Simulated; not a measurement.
# Zn2Ba4, PBE: a self-consistent calculation at fixed positions

Program: an electronic-structure code (development build), plane waves with its own PAW datasets. The cell is a known structure type with other elements put in, then strained and with its atoms displaced. It was generated, and needn't be a real material.

## Input

Lengths are in Å, energies in eV and positions fractional. Keys for the starting density, mixing and convergence are left out.

```yaml
crystal:
  lattice:
    - [6.431744, -0.038376, 0.190037]
    - [-0.038376, 6.398177, 0.043387]
    - [0.1266, 0.028903, 4.233676]
  atoms:
    - { symbol: Zn, position: [0.004751, 0.003107, 0.999847] }
    - { symbol: Zn, position: [0.505727, 0.507856, 0.486071] }
    - { symbol: Ba, position: [0.309828, 0.315899, 0.994217] }
    - { symbol: Ba, position: [0.206067, 0.798426, 0.502218] }
    - { symbol: Ba, position: [0.686052, 0.704576, 0.004929] }
    - { symbol: Ba, position: [0.813336, 0.192249, 0.508039] }
kpoints:
  mp_grid: { grid: [3, 3, 4], shift: [0.5, 0.5, 0.0] }
magnetization:
  spin_polarized: false
scf:
  occupations: { method: fermi_dirac }
  lower_state_search: "off"
hamiltonian:
  pseudopotentials: { kind: paw }
  xc: pbe
basis:
  ecutwfc: 420
```

## Result

- Free energy: -30430.1203 eV per cell, -5071.6867 eV per atom (its zero depends on the PAW datasets)
- Energy extrapolated to zero smearing: -30429.9896 eV per cell
- Valence electrons: 64
- k-points at the start of the run: 19
- Spin: not polarised

Electrons near each atom are the smooth valence density's integral over a sphere (radii in Å: Zn 1.40, Ba 1.40). The spheres may overlap, only waves up to 11 Å⁻¹ are summed, and the values aren't ionic charges.

| Atom | Electrons |
|---|---|
| Zn 1 | 11.66 |
| Zn 2 | 11.76 |
| Ba 3 | 7.59 |
| Ba 4 | 7.58 |
| Ba 5 | 7.61 |
| Ba 6 | 7.57 |

Long-wave Fourier components of the smooth valence density, as its integral over the cell times exp(-iG·r), in electrons:

| h k l | d, Å | Re | Im |
|---|---|---|---|
| 1 0 0 | 6.423 | -0.76 | -0.31 |
| 0 1 0 | 6.397 | -0.22 | 0.82 |
| 1 -1 0 | 4.561 | 23.0 | 1.79 |
| 1 1 0 | 4.504 | 23.4 | -1.30 |
| 0 0 1 | 4.228 | 0.05 | -0.48 |
| 1 0 1 | 3.632 | 12.2 | 0.48 |
| 0 1 1 | 3.550 | 12.9 | 0.36 |
| 0 1 -1 | 3.504 | 12.0 | -1.44 |
| 1 0 -1 | 3.439 | 12.0 | -1.36 |
| 2 0 0 | 3.211 | 6.13 | -0.54 |
| 0 2 0 | 3.199 | 5.72 | -0.83 |
| 1 1 1 | 3.165 | -13.2 | 0.31 |
| 1 -1 1 | 3.152 | 13.1 | -1.03 |
| 1 -1 -1 | 3.052 | 12.6 | 0.73 |

This state isn't known to be the ground state.
